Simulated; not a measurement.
# Cl7Pt6, PBE: a self-consistent calculation at fixed positions

Program: an electronic-structure code (development build), plane waves with its own PAW datasets. The cell is a known structure type with other elements put in, at an estimated volume. It was generated, and needn't be a real material.

## Input

Lengths are in Å, energies in eV and positions fractional. Keys for the starting density, mixing and convergence are left out.

```yaml
crystal:
  lattice:
    - [0.0, 3.390192, 0.0]
    - [9.193202, -1.695096, 0.0]
    - [-3.205747, 1.695096, -8.682555]
  atoms:
    - { symbol: Cl, position: [0.3958, 0.8451, 0.0535] }
    - { symbol: Cl, position: [0.6042, 0.1549, 0.9465] }
    - { symbol: Cl, position: [0.1638, 0.4909, 0.1633] }
    - { symbol: Cl, position: [0.8362, 0.5091, 0.8367] }
    - { symbol: Pt, position: [0.1305, 0.6833, 0.4223] }
    - { symbol: Pt, position: [0.8695, 0.3167, 0.5777] }
    - { symbol: Pt, position: [0.3171, 0.9927, 0.3585] }
    - { symbol: Pt, position: [0.6829, 0.0073, 0.6415] }
    - { symbol: Pt, position: [0.7736, 0.7003, 0.1531] }
    - { symbol: Pt, position: [0.2264, 0.2997, 0.8469] }
    - { symbol: Cl, position: [0.5, 0.5, 0.5] }
    - { symbol: Cl, position: [0.0524, 0.8347, 0.7299] }
    - { symbol: Cl, position: [0.9476, 0.1653, 0.2701] }
kpoints:
  mp_grid: { grid: [5, 2, 2], shift: [0.0, 0.0, 0.5] }
magnetization:
  spin_polarized: false
scf:
  occupations: { method: cold, width: 0.1974 }
  lower_state_search: "off"
hamiltonian:
  pseudopotentials: { kind: paw }
  xc: pbe
basis:
  ecutwfc: 420
```

## Result

- Free energy: -82689.6948 eV per cell, -6360.7458 eV per atom (its zero depends on the PAW datasets)
- Energy extrapolated to zero smearing: -82689.7074 eV per cell
- Valence electrons: 157
- k-points at the start of the run: 10
- Spin: not polarised

Electrons near each atom are the smooth valence density's integral over a sphere (radii in Å: Cl 1.28, Pt 1.40). The spheres may overlap, only waves up to 11 Å⁻¹ are summed, and the values aren't ionic charges.

| Atom | Electrons |
|---|---|
| Cl 1 | 6.16 |
| Cl 2 | 6.16 |
| Cl 3 | 6.19 |
| Cl 4 | 6.19 |
| Pt 5 | 16.64 |
| Pt 6 | 16.64 |
| Pt 7 | 16.55 |
| Pt 8 | 16.55 |
| Pt 9 | 16.70 |
| Pt 10 | 16.70 |
| Cl 11 | 6.14 |
| Cl 12 | 6.11 |
| Cl 13 | 6.11 |

Long-wave Fourier components of the smooth valence density, as its integral over the cell times exp(-iG·r), in electrons:

| h k l | d, Å | Re | Im |
|---|---|---|---|
| 0 0 1 | 8.683 | -21.0 | 0.00 |
| 0 1 0 | 8.624 | 4.16 | 0.00 |
| 0 1 -1 | 7.568 | -42.1 | 0.00 |
| 0 1 1 | 5.273 | 21.9 | 0.00 |
| 0 1 -2 | 4.564 | -19.6 | 0.00 |
| 0 2 -1 | 4.539 | 9.12 | 0.00 |
| 0 0 2 | 4.341 | -1.28 | 0.00 |
| 0 2 0 | 4.312 | -7.16 | 0.00 |
| 0 2 -2 | 3.784 | -12.8 | 0.00 |
| 0 1 2 | 3.430 | -1.07 | 0.00 |
| 0 2 1 | 3.419 | -36.0 | 0.00 |
| 1 0 0 | 3.308 | 11.1 | 0.00 |
| 1 -1 1 | 3.308 | 11.1 | 0.00 |
| 1 0 1 | 3.228 | -16.7 | 0.00 |

This state isn't known to be the ground state.
